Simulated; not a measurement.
# Ru4Se8, r2SCAN: a self-consistent calculation at fixed positions

Program: an electronic-structure code (development build), plane waves with its own PAW datasets. The cell is a known structure type with other elements put in, at an estimated volume. It was generated, and needn't be a real material.

## Input

Lengths are in Å, energies in eV and positions fractional. Keys for the starting density, mixing and convergence are left out.

```yaml
crystal:
  lattice:
    - [6.087919, 0.0, 0.0]
    - [0.0, 6.087919, 0.0]
    - [0.0, 0.0, 6.087919]
  atoms:
    - { symbol: Ru, position: [0.0, 0.0, 0.0] }
    - { symbol: Ru, position: [0.5, 0.0, 0.5] }
    - { symbol: Ru, position: [0.5, 0.5, 0.0] }
    - { symbol: Ru, position: [0.0, 0.5, 0.5] }
    - { symbol: Se, position: [0.362, 0.362, 0.362] }
    - { symbol: Se, position: [0.138, 0.638, 0.862] }
    - { symbol: Se, position: [0.862, 0.138, 0.638] }
    - { symbol: Se, position: [0.638, 0.862, 0.138] }
    - { symbol: Se, position: [0.638, 0.638, 0.638] }
    - { symbol: Se, position: [0.862, 0.362, 0.138] }
    - { symbol: Se, position: [0.138, 0.862, 0.362] }
    - { symbol: Se, position: [0.362, 0.138, 0.862] }
kpoints:
  mp_grid: { grid: [3, 3, 3], shift: [0.0, 0.0, 0.0] }
magnetization:
  spin_polarized: false
scf:
  occupations: { method: fermi_dirac, width: 0.1159 }
  lower_state_search: "off"
hamiltonian:
  pseudopotentials: { kind: paw }
  xc: r2scan
basis:
  ecutwfc: 500
```

## Result

- Free energy: -67392.6755 eV per cell, -5616.0563 eV per atom (its zero depends on the PAW datasets)
- Energy extrapolated to zero smearing: -67392.6277 eV per cell
- Valence electrons: 192
- k-points at the start of the run: 4
- Spin: not polarised

Electrons near each atom are the smooth valence density's integral over a sphere (radii in Å: Ru 1.40, Se 1.40). The spheres may overlap, only waves up to 11 Å⁻¹ are summed, and the values aren't ionic charges.

| Atom | Electrons |
|---|---|
| Ru 1 | 15.27 |
| Ru 2 | 15.27 |
| Ru 3 | 15.27 |
| Ru 4 | 15.27 |
| Se 5 | 15.08 |
| Se 6 | 15.08 |
| Se 7 | 15.08 |
| Se 8 | 15.08 |
| Se 9 | 15.08 |
| Se 10 | 15.08 |
| Se 11 | 15.08 |
| Se 12 | 15.08 |

Long-wave Fourier components of the smooth valence density, as its integral over the cell times exp(-iG·r), in electrons:

| h k l | d, Å | Re | Im |
|---|---|---|---|
| 1 1 1 | 3.515 | 18.0 | 0.00 |
| 1 1 -1 | 3.515 | 18.0 | 0.00 |
| 1 -1 1 | 3.515 | 18.0 | 0.00 |
| 1 -1 -1 | 3.515 | 18.0 | 0.00 |
| 0 0 2 | 3.044 | 25.0 | 0.00 |
| 0 2 0 | 3.044 | 25.0 | 0.00 |
| 2 0 0 | 3.044 | 25.0 | 0.00 |
| 0 2 1 | 2.723 | 60.9 | 0.00 |
| 0 2 -1 | 2.723 | -60.9 | 0.00 |
| 1 0 2 | 2.723 | 60.9 | 0.00 |
| 1 0 -2 | 2.723 | -60.9 | 0.00 |
| 2 1 0 | 2.723 | 60.9 | 0.00 |
| 2 -1 0 | 2.723 | -60.9 | 0.00 |
| 1 1 2 | 2.485 | -36.9 | 0.00 |

This state isn't known to be the ground state.
